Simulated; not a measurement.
# Sn2Cd2S8Li4, r2SCAN: a self-consistent calculation at fixed positions

Program: an electronic-structure code (development build), plane waves with its own PAW datasets. The cell matches entry 4302974 of the Crystallography Open Database, at 0.987 times its volume per atom.

## Input

Lengths are in Å, energies in eV and positions fractional. Keys for the starting density, mixing and convergence are left out.

```yaml
crystal:
  lattice:
    - [7.921381, 0.0, 0.0]
    - [0.0, 6.938514, 0.0]
    - [0.0, 0.0, 6.460772]
  atoms:
    - { symbol: Sn, position: [0.5, 0.16993, 0.80797] }
    - { symbol: Sn, position: [0.0, 0.83007, 0.30797] }
    - { symbol: Cd, position: [0.5, 0.84284, 0.30459] }
    - { symbol: Cd, position: [0.0, 0.15716, 0.80459] }
    - { symbol: S, position: [0.5, 0.18476, 0.1754] }
    - { symbol: S, position: [0.0, 0.81524, 0.6754] }
    - { symbol: S, position: [0.5, 0.84406, 0.6973] }
    - { symbol: S, position: [0.0, 0.15594, 0.1973] }
    - { symbol: S, position: [0.25928, 0.3368, 0.6806] }
    - { symbol: S, position: [0.24072, 0.6632, 0.1806] }
    - { symbol: S, position: [0.74072, 0.3368, 0.6806] }
    - { symbol: S, position: [0.75928, 0.6632, 0.1806] }
    - { symbol: Li, position: [0.2453, 0.3324, 0.304] }
    - { symbol: Li, position: [0.2547, 0.6676, 0.804] }
    - { symbol: Li, position: [0.7547, 0.3324, 0.304] }
    - { symbol: Li, position: [0.7453, 0.6676, 0.804] }
kpoints:
  mp_grid: { grid: [3, 3, 3], shift: [0.0, 0.5, 0.5] }
magnetization:
  spin_polarized: false
scf:
  occupations: { method: fermi_dirac }
  lower_state_search: "off"
hamiltonian:
  pseudopotentials: { kind: paw }
  xc: r2scan
basis:
  ecutwfc: 500
```

## Result

- Free energy: -36696.8811 eV per cell, -2293.5551 eV per atom (its zero depends on the PAW datasets)
- Energy extrapolated to zero smearing: -36696.8811 eV per cell
- Valence electrons: 128
- k-points at the start of the run: 8
- Spin: not polarised

Electrons near each atom are the smooth valence density's integral over a sphere (radii in Å: Sn 1.40, Cd 1.40, S 1.32, Li 1.40). The spheres may overlap, only waves up to 11 Å⁻¹ are summed, and the values aren't ionic charges.

| Atom | Electrons |
|---|---|
| Sn 1 | 12.41 |
| Sn 2 | 12.41 |
| Cd 3 | 18.75 |
| Cd 4 | 18.75 |
| S 5 | 5.43 |
| S 6 | 5.43 |
| S 7 | 5.43 |
| S 8 | 5.43 |
| S 9 | 5.41 |
| S 10 | 5.41 |
| S 11 | 5.41 |
| S 12 | 5.41 |
| Li 13 | 2.89 |
| Li 14 | 2.89 |
| Li 15 | 2.89 |
| Li 16 | 2.89 |

Long-wave Fourier components of the smooth valence density, as its integral over the cell times exp(-iG·r), in electrons:

| h k l | d, Å | Re | Im |
|---|---|---|---|
| 0 1 0 | 6.939 | 25.9 | 0.00 |
| 1 1 0 | 5.219 | 0.00 | -7.56 |
| 1 -1 0 | 5.219 | 0.00 | 7.56 |
| 1 0 1 | 5.007 | 2.79 | 9.70 |
| 1 0 -1 | 5.007 | 2.79 | -9.70 |
| 0 1 1 | 4.728 | 35.6 | -13.1 |
| 0 1 -1 | 4.728 | -35.6 | -13.1 |
| 1 1 1 | 4.060 | 2.21 | 6.61 |
| 1 1 -1 | 4.060 | 2.21 | -6.61 |
| 1 -1 1 | 4.060 | 2.21 | 6.61 |
| 1 -1 -1 | 4.060 | 2.21 | -6.61 |
| 2 0 0 | 3.961 | 42.0 | 0.00 |
| 0 2 0 | 3.469 | -38.5 | 0.00 |
| 2 1 0 | 3.440 | 41.7 | 0.00 |

This state isn't known to be the ground state.
